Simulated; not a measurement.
# CoSn7O16, PBE +U: a self-consistent calculation at fixed positions

Program: an electronic-structure code (development build), plane waves with its own PAW datasets. The cell is a crystal's, with a point defect. It was generated, and needn't be a real material.

## Input

Lengths are in Å, energies in eV and positions fractional. Keys for the starting density, mixing and convergence are left out.

```yaml
crystal:
  lattice:
    - [4.77583535, 4.77583535, 0.0]
    - [-4.77583535, 4.77583535, 0.0]
    - [0.0, 0.0, 6.30410266]
  atoms:
    - { symbol: Co, position: [0.0, 0.0, 0.0], spin: 4.0 }
    - { symbol: Sn, position: [0.0, 0.0, 0.5] }
    - { symbol: Sn, position: [0.5, 0.5, 0.0] }
    - { symbol: Sn, position: [0.5, 0.5, 0.5] }
    - { symbol: Sn, position: [0.5, 0.0, 0.25] }
    - { symbol: Sn, position: [0.5, 0.0, 0.75] }
    - { symbol: Sn, position: [0.0, 0.5, 0.25] }
    - { symbol: Sn, position: [0.0, 0.5, 0.75] }
    - { symbol: O, position: [0.304, 0.0, 0.0] }
    - { symbol: O, position: [0.304, 0.0, 0.5] }
    - { symbol: O, position: [0.804, 0.5, 0.0] }
    - { symbol: O, position: [0.804, 0.5, 0.5] }
    - { symbol: O, position: [0.696, 0.0, 0.0] }
    - { symbol: O, position: [0.696, 0.0, 0.5] }
    - { symbol: O, position: [0.196, 0.5, 0.0] }
    - { symbol: O, position: [0.196, 0.5, 0.5] }
    - { symbol: O, position: [0.5, 0.696, 0.25] }
    - { symbol: O, position: [0.5, 0.696, 0.75] }
    - { symbol: O, position: [0.0, 0.196, 0.25] }
    - { symbol: O, position: [0.0, 0.196, 0.75] }
    - { symbol: O, position: [0.5, 0.304, 0.25] }
    - { symbol: O, position: [0.5, 0.304, 0.75] }
    - { symbol: O, position: [0.0, 0.804, 0.25] }
    - { symbol: O, position: [0.0, 0.804, 0.75] }
kpoints:
  mp_grid: { grid: [3, 3, 3], shift: [0.0, 0.0, 0.0] }
magnetization:
  spin_polarized: true
scf:
  occupations: { method: fermi_dirac }
hamiltonian:
  pseudopotentials: { kind: paw }
  xc: pbe
  hubbard:
    projectors: all-electron-ortho-atomic
    sites: [{ species: Co, l: d, u_eff: 2.29 }]
basis:
  ecutwfc: 420
total_charge: -1
```

## Result

- Free energy: -56359.0129 eV per cell, -2348.2922 eV per atom (its zero depends on the PAW datasets)
- Energy extrapolated to zero smearing: -56359.0087 eV per cell
- Valence electrons: 212
- k-points at the start of the run: 8
- Spin: collinear

Electrons near each atom are the smooth valence density's integral over a sphere (radii in Å: Co 1.39, Sn 1.40, O 0.95). The spheres may overlap, only waves up to 11 Å⁻¹ are summed, and the values aren't ionic charges. The spin moments are the program's own, from other spheres that don't overlap.

| Atom | Electrons | Spin moment, μB |
|---|---|---|
| Co 1 | 16.49 | 2.94 |
| Sn 2 | 12.77 | 0.00 |
| Sn 3 | 12.76 | 0.00 |
| Sn 4 | 12.77 | 0.00 |
| Sn 5 | 12.79 | 0.00 |
| Sn 6 | 12.79 | 0.00 |
| Sn 7 | 12.79 | 0.00 |
| Sn 8 | 12.79 | 0.00 |
| O 9 | 5.73 | 0.13 |
| O 10 | 5.80 | 0.01 |
| O 11 | 5.79 | 0.00 |
| O 12 | 5.80 | 0.01 |
| O 13 | 5.73 | 0.13 |
| O 14 | 5.80 | 0.01 |
| O 15 | 5.79 | 0.00 |
| O 16 | 5.80 | 0.01 |
| O 17 | 5.80 | 0.01 |
| O 18 | 5.80 | 0.01 |
| O 19 | 5.74 | 0.12 |
| O 20 | 5.74 | 0.12 |
| O 21 | 5.80 | 0.01 |
| O 22 | 5.80 | 0.01 |
| O 23 | 5.74 | 0.12 |
| O 24 | 5.74 | 0.12 |

Eigenvalues of the Hubbard occupation matrices (spin up; spin down):

- Co 1 3d: 0.99 0.99 1.00 1.00 1.00; 0.18 0.19 0.27 0.35 0.99

Long-wave Fourier components of the smooth valence density, as its integral over the cell times exp(-iG·r), in electrons:

| h k l | d, Å | Re | Im |
|---|---|---|---|
| 0 1 0 | 6.754 | 3.63 | 0.00 |
| 1 0 0 | 6.754 | 3.69 | 0.00 |
| 0 0 1 | 6.304 | 3.65 | 0.00 |
| 1 1 0 | 4.776 | 3.87 | 0.00 |
| 1 -1 0 | 4.776 | 3.87 | 0.00 |
| 0 1 1 | 4.609 | 3.93 | 0.00 |
| 0 1 -1 | 4.609 | 3.93 | 0.00 |
| 1 0 1 | 4.609 | 3.90 | 0.00 |
| 1 0 -1 | 4.609 | 3.90 | 0.00 |
| 1 1 1 | 3.807 | 4.07 | 0.00 |
| 1 1 -1 | 3.807 | 4.07 | 0.00 |
| 1 -1 1 | 3.807 | 4.07 | 0.00 |
| 1 -1 -1 | 3.807 | 4.07 | 0.00 |
| 0 2 0 | 3.377 | 82.5 | 0.00 |

This state isn't known to be the ground state.
